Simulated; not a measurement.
# MgTm, PBE: a self-consistent calculation at fixed positions

Program: an electronic-structure code (development build), plane waves with its own PAW datasets. The system is an isolated atom, molecule or cluster in a periodic box.

## Input

Lengths are in Å, energies in eV and positions fractional. Keys for the starting density, mixing and convergence are left out.

```yaml
crystal:
  lattice:
    - [11.23838, 0.0, 0.0]
    - [0.0, 6.563518, 0.0]
    - [0.0, 0.0, 6.175373]
  atoms:
    - { symbol: Mg, position: [0.96481, 0.774404, 0.956443] }
    - { symbol: Tm, position: [0.561948, 0.87455, 0.962031] }
kpoints:
  mp_grid: { grid: [1, 1, 1], shift: [0.0, 0.0, 0.0] }
magnetization:
  spin_polarized: false
scf:
  occupations: { method: fermi_dirac }
  lower_state_search: "off"
hamiltonian:
  pseudopotentials: { kind: paw }
  xc: pbe
basis:
  ecutwfc: 420
```

## Result

- Free energy: -14833.0426 eV per cell, -7416.5213 eV per atom (its zero depends on the PAW datasets)
- Energy extrapolated to zero smearing: -14832.8623 eV per cell
- Valence electrons: 33
- k-points at the start of the run: 1
- Spin: not polarised

Electrons near each atom are the smooth valence density's integral over a sphere (radii in Å: Mg 1.40, Tm 1.40). The spheres may overlap, only waves up to 11 Å⁻¹ are summed, and the values aren't ionic charges.

| Atom | Electrons |
|---|---|
| Mg 1 | 8.67 |
| Tm 2 | 20.74 |

Long-wave Fourier components of the smooth valence density, as its integral over the cell times exp(-iG·r), in electrons:

| h k l | d, Å | Re | Im |
|---|---|---|---|
| 1 0 0 | 11.238 | -11.1 | 10.5 |
| 0 1 0 | 6.564 | 15.9 | 23.4 |
| 0 0 1 | 6.175 | 28.2 | 7.17 |
| 1 1 0 | 5.668 | -19.0 | 0.92 |
| 1 -1 0 | 5.668 | -4.44 | 10.4 |
| 2 0 0 | 5.619 | 22.2 | -10.4 |
| 1 0 1 | 5.412 | -11.9 | 7.06 |
| 1 0 -1 | 5.412 | -7.38 | 11.1 |
| 0 1 1 | 4.498 | 8.71 | 24.1 |
| 0 1 -1 | 4.498 | 19.3 | 17.2 |
| 2 1 0 | 4.269 | 16.2 | 7.90 |
| 2 -1 0 | 4.269 | 4.59 | -25.1 |
| 1 1 1 | 4.176 | -17.4 | -3.36 |
| 1 1 -1 | 4.176 | -16.4 | 4.90 |

This state isn't known to be the ground state.
